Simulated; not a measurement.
# Ir4B4Cu4, a composed functional: a self-consistent calculation at fixed positions

Program: an electronic-structure code (development build), plane waves with its own PAW datasets. The cell is strained, with displaced atoms. It was generated, and needn't be a real material.

## Input

Lengths are in Å, energies in eV and positions fractional. Keys for the starting density, mixing and convergence are left out.

```yaml
crystal:
  lattice:
    - [-0.131625, 4.392814, 3.328627]
    - [0.051539, -4.339454, 3.25679]
    - [5.055059, -0.13122, -3.354245]
  atoms:
    - { symbol: Ir, position: [0.649303, 0.627994, 0.274052] }
    - { symbol: Ir, position: [0.347514, 0.375168, 0.720321] }
    - { symbol: Ir, position: [0.131098, 0.605492, 0.235827] }
    - { symbol: Ir, position: [0.374583, 0.905953, 0.78332] }
    - { symbol: B, position: [0.708611, 0.316751, 0.967738] }
    - { symbol: B, position: [0.341769, 0.733303, 0.030982] }
    - { symbol: B, position: [0.472412, 0.58209, 0.525091] }
    - { symbol: B, position: [0.066278, 0.954374, 0.480925] }
    - { symbol: Cu, position: [0.874091, 0.536388, 0.729662] }
    - { symbol: Cu, position: [0.826725, 0.143311, 0.276288] }
    - { symbol: Cu, position: [0.880518, 0.057922, 0.772453] }
    - { symbol: Cu, position: [0.293141, 0.124791, 0.233817] }
kpoints:
  mp_grid: { grid: [4, 4, 4], shift: [0.0, 0.5, 0.0] }
magnetization:
  spin_polarized: false
scf:
  occupations: { method: fermi_dirac }
  lower_state_search: "off"
hamiltonian:
  pseudopotentials: { kind: paw }
  xc: { exchange: { b88: 0.53, pbe: 0.47 }, correlation: pbesol }
basis:
  ecutwfc: 420
```

## Result

- Free energy: -75055.3860 eV per cell, -6254.6155 eV per atom (its zero depends on the PAW datasets)
- Energy extrapolated to zero smearing: -75055.3413 eV per cell
- Valence electrons: 156
- k-points at the start of the run: 32
- Spin: not polarised

Electrons near each atom are the smooth valence density's integral over a sphere (radii in Å: Ir 1.40, B 1.15, Cu 1.40). The spheres may overlap, only waves up to 11 Å⁻¹ are summed, and the values aren't ionic charges.

| Atom | Electrons |
|---|---|
| Ir 1 | 16.35 |
| Ir 2 | 16.45 |
| Ir 3 | 16.40 |
| Ir 4 | 16.44 |
| B 5 | 3.29 |
| B 6 | 3.26 |
| B 7 | 3.28 |
| B 8 | 3.38 |
| Cu 9 | 18.66 |
| Cu 10 | 18.70 |
| Cu 11 | 18.62 |
| Cu 12 | 18.64 |

Long-wave Fourier components of the smooth valence density, as its integral over the cell times exp(-iG·r), in electrons:

| h k l | d, Å | Re | Im |
|---|---|---|---|
| 0 0 1 | 5.011 | -1.44 | -0.23 |
| 1 0 -1 | 4.770 | 2.77 | -7.01 |
| 0 1 0 | 4.638 | 2.58 | -9.45 |
| 0 1 -1 | 4.616 | 9.21 | 3.00 |
| 1 0 0 | 4.598 | 9.54 | 1.71 |
| 1 -1 0 | 4.363 | 0.10 | 1.50 |
| 1 -1 -1 | 3.360 | -8.62 | 1.98 |
| 1 1 -1 | 3.292 | 2.01 | 0.15 |
| 1 -1 1 | 3.225 | -7.15 | -2.85 |
| 1 0 -2 | 2.884 | -1.46 | -5.80 |
| 0 1 1 | 2.821 | 0.75 | -4.12 |
| 0 1 -2 | 2.806 | -4.77 | -1.05 |
| 1 1 -2 | 2.782 | 2.06 | -8.39 |
| 1 0 1 | 2.770 | -7.81 | 0.48 |

This state isn't known to be the ground state.
